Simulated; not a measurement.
# SnLuAu, r2SCAN: a self-consistent calculation at fixed positions

Program: an electronic-structure code (development build), plane waves with its own PAW datasets. The cell is strained, with displaced atoms. It was generated, and needn't be a real material.

## Input

Lengths are in Å, energies in eV and positions fractional. Keys for the starting density, mixing and convergence are left out.

```yaml
crystal:
  lattice:
    - [-0.007568, 3.34709, 3.282902]
    - [3.278475, 0.004766, 3.270567]
    - [3.265301, 3.321582, 0.01794]
  atoms:
    - { symbol: Sn, position: [0.973196, 0.997284, 0.04542] }
    - { symbol: Lu, position: [0.465664, 0.579393, 0.44244] }
    - { symbol: Au, position: [0.293178, 0.255559, 0.244864] }
kpoints:
  mp_grid: { grid: [5, 5, 5], shift: [0.5, 0.5, 0.0] }
magnetization:
  spin_polarized: false
scf:
  occupations: { method: gaussian, width: 0.0316 }
  lower_state_search: "off"
hamiltonian:
  pseudopotentials: { kind: paw }
  xc: r2scan
basis:
  ecutwfc: 500
```

## Result

- Free energy: -33947.6287 eV per cell, -11315.8762 eV per atom (its zero depends on the PAW datasets)
- Energy extrapolated to zero smearing: -33947.6284 eV per cell
- Valence electrons: 58
- k-points at the start of the run: 63
- Spin: not polarised

Electrons near each atom are the smooth valence density's integral over a sphere (radii in Å: Sn 1.40, Lu 1.40, Au 1.40). The spheres may overlap, only waves up to 11 Å⁻¹ are summed, and the values aren't ionic charges.

| Atom | Electrons |
|---|---|
| Sn 1 | 12.41 |
| Lu 2 | 22.98 |
| Au 3 | 18.18 |

Long-wave Fourier components of the smooth valence density, as the integral over the cell of the density times exp(-iG·r), in electrons:

| h k l | d, Å | Re | Im |
|---|---|---|---|
| 1 0 0 | 3.818 | -13.0 | -16.0 |
| 1 1 1 | 3.806 | -5.74 | 10.9 |
| 0 1 0 | 3.799 | -7.63 | -4.53 |
| 0 0 1 | 3.779 | -8.28 | -23.5 |
| 1 0 1 | 3.332 | 11.6 | 11.9 |
| 0 1 1 | 3.276 | 13.7 | -4.76 |
| 1 1 0 | 3.268 | 13.9 | 0.37 |
| 2 1 1 | 2.344 | 27.8 | 0.00 |
| 1 -1 0 | 2.343 | 25.8 | 8.33 |
| 1 1 2 | 2.329 | 27.4 | 1.68 |
| 0 1 -1 | 2.322 | 24.1 | -9.62 |
| 1 2 1 | 2.315 | 27.6 | -9.00 |
| 1 0 -1 | 2.311 | 28.2 | -1.99 |
| 2 0 1 | 2.011 | -0.20 | -2.71 |

This state isn't known to be the ground state.
